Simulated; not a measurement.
# Tm2Li2S6Zn2, r2SCAN: a self-consistent calculation at fixed positions

Program: an electronic-structure code (development build), plane waves with its own PAW datasets. The cell is a known structure type with other elements put in, then strained and with its atoms displaced. It was generated, and needn't be a real material.

## Input

Lengths are in Å, energies in eV and positions fractional. Keys for the starting density, mixing and convergence are left out.

```yaml
crystal:
  lattice:
    - [3.621992, 0.017952, -0.015563]
    - [1.776386, -6.95819, 0.00209]
    - [0.041023, 0.013496, -9.496567]
  atoms:
    - { symbol: Tm, position: [0.979658, 0.991623, 0.99606] }
    - { symbol: Tm, position: [0.033393, 0.998505, 0.506244] }
    - { symbol: Li, position: [0.73865, 0.521801, 0.758946] }
    - { symbol: Li, position: [0.26641, 0.483927, 0.255655] }
    - { symbol: S, position: [0.387131, 0.218466, 0.949871] }
    - { symbol: S, position: [0.652624, 0.758, 0.444141] }
    - { symbol: S, position: [0.593668, 0.775266, 0.060555] }
    - { symbol: S, position: [0.372017, 0.254081, 0.557086] }
    - { symbol: S, position: [0.063836, 0.893671, 0.744368] }
    - { symbol: S, position: [0.954587, 0.101823, 0.251505] }
    - { symbol: Zn, position: [0.490014, 0.076064, 0.761171] }
    - { symbol: Zn, position: [0.558912, 0.917136, 0.25498] }
kpoints:
  mp_grid: { grid: [5, 3, 2], shift: [0.0, 0.0, 0.5] }
magnetization:
  spin_polarized: false
scf:
  occupations: { method: cold, width: 0.1422 }
hamiltonian:
  pseudopotentials: { kind: paw }
  xc: r2scan
basis:
  ecutwfc: 500
```

## Result

- Free energy: -38352.7415 eV per cell, -3196.0618 eV per atom (its zero depends on the PAW datasets)
- Energy extrapolated to zero smearing: -38352.7522 eV per cell
- Valence electrons: 112
- k-points at the start of the run: 15
- Spin: not polarised

Electrons near each atom are the smooth valence density's integral over a sphere (radii in Å: Tm 1.40, Li 1.40, S 1.32, Zn 1.40). The spheres may overlap, only waves up to 11 Å⁻¹ are summed, and the values aren't ionic charges.

| Atom | Electrons |
|---|---|
| Tm 1 | 21.47 |
| Tm 2 | 21.32 |
| Li 3 | 2.15 |
| Li 4 | 2.14 |
| S 5 | 5.72 |
| S 6 | 5.61 |
| S 7 | 5.69 |
| S 8 | 5.46 |
| S 9 | 5.76 |
| S 10 | 5.68 |
| Zn 11 | 12.20 |
| Zn 12 | 12.30 |

Long-wave Fourier components of the smooth valence density, as its integral over the cell times exp(-iG·r), in electrons:

| h k l | d, Å | Re | Im |
|---|---|---|---|
| 0 0 1 | 9.496 | 0.24 | 1.05 |
| 0 1 0 | 6.967 | 66.7 | 1.93 |
| 0 1 -1 | 5.625 | -8.64 | -1.04 |
| 0 1 1 | 5.610 | 12.0 | 1.52 |
| 0 0 2 | 4.748 | 18.9 | 1.16 |
| 0 1 -2 | 3.929 | 17.9 | -0.57 |
| 0 1 2 | 3.918 | 18.5 | 1.24 |
| 1 0 0 | 3.514 | 12.6 | 1.01 |
| 1 1 0 | 3.497 | 12.4 | 1.91 |
| 0 2 0 | 3.483 | 36.2 | 2.72 |
| 1 0 1 | 3.305 | 4.09 | 5.56 |
| 1 1 1 | 3.290 | -6.04 | 7.40 |
| 1 0 -1 | 3.286 | -6.45 | 4.52 |
| 1 1 -1 | 3.273 | 5.73 | 3.75 |

This state isn't known to be the ground state.
